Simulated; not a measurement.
# Hf2C2O8, a composed functional: a self-consistent calculation at fixed positions

Program: an electronic-structure code (development build), plane waves with its own PAW datasets. The cell is a known structure type with other elements put in, at an estimated volume, with no exact symmetry. It was generated, and needn't be a real material.

## Input

Lengths are in Å, energies in eV and positions fractional. Keys for the starting density, mixing and convergence are left out.

```yaml
crystal:
  lattice:
    - [-3.22215665, 3.13980142, 2.76714327]
    - [3.33209422, -3.19842528, 2.95292669]
    - [3.24564102, 3.22190964, -2.83175615]
  atoms:
    - { symbol: Hf, position: [0.856362, 0.112199, 0.745355] }
    - { symbol: Hf, position: [0.11695, 0.869412, 0.248059] }
    - { symbol: C, position: [0.371387, 0.628392, 0.749103] }
    - { symbol: C, position: [0.621325, 0.372279, 0.249125] }
    - { symbol: O, position: [0.262235, 0.209469, 0.068606] }
    - { symbol: O, position: [0.178753, 0.623782, 0.930409] }
    - { symbol: O, position: [0.631046, 0.206602, 0.430376] }
    - { symbol: O, position: [0.185418, 0.249189, 0.564744] }
    - { symbol: O, position: [0.736543, 0.813239, 0.939701] }
    - { symbol: O, position: [0.787588, 0.734172, 0.432166] }
    - { symbol: O, position: [0.374881, 0.803054, 0.561663] }
    - { symbol: O, position: [0.799095, 0.348419, 0.056084] }
kpoints:
  mp_grid: { grid: [4, 4, 4], shift: [0.0, 0.5, 0.5] }
magnetization:
  spin_polarized: false
scf:
  occupations: { method: methfessel_paxton, width: 0.0221 }
  lower_state_search: "off"
hamiltonian:
  pseudopotentials: { kind: paw }
  xc: { exchange: { b88: 0.7, pbe: 0.3 }, correlation: pbe }
basis:
  ecutwfc: 420
```

## Result

- Free energy: -36543.7887 eV per cell, -3045.3157 eV per atom (its zero depends on the PAW datasets)
- Energy extrapolated to zero smearing: -36543.7887 eV per cell
- Valence electrons: 108
- k-points at the start of the run: 32
- Spin: not polarised

Electrons near each atom are the smooth valence density's integral over a sphere (radii in Å: Hf 1.40, C 1.06, O 0.95). The spheres may overlap, only waves up to 11 Å⁻¹ are summed, and the values aren't ionic charges.

| Atom | Electrons |
|---|---|
| Hf 1 | 24.55 |
| Hf 2 | 24.34 |
| C 3 | 3.88 |
| C 4 | 4.07 |
| O 5 | 5.80 |
| O 6 | 5.74 |
| O 7 | 5.82 |
| O 8 | 5.70 |
| O 9 | 5.82 |
| O 10 | 5.74 |
| O 11 | 5.82 |
| O 12 | 5.76 |

Long-wave Fourier components of the smooth valence density, as its integral over the cell times exp(-iG·r), in electrons:

| h k l | d, Å | Re | Im |
|---|---|---|---|
| 0 0 1 | 4.589 | -0.24 | -0.18 |
| 1 -1 0 | 4.553 | -0.45 | 1.12 |
| 0 1 0 | 4.396 | 25.5 | 0.73 |
| 0 1 -1 | 4.296 | -23.8 | -1.79 |
| 1 0 -1 | 4.235 | 25.8 | 1.19 |
| 1 0 0 | 4.209 | 23.3 | 2.93 |
| 1 -1 -1 | 3.287 | 45.6 | 1.38 |
| 1 -1 1 | 3.180 | -45.9 | -1.89 |
| 1 1 -1 | 2.858 | 1.05 | 2.59 |
| 1 -2 0 | 2.640 | -9.48 | 0.94 |
| 0 1 1 | 2.633 | 9.81 | 1.07 |
| 1 -2 1 | 2.590 | -12.5 | 0.59 |
| 1 0 -2 | 2.582 | -9.62 | -0.11 |
| 0 1 -2 | 2.568 | -10.4 | -0.02 |

This state isn't known to be the ground state.
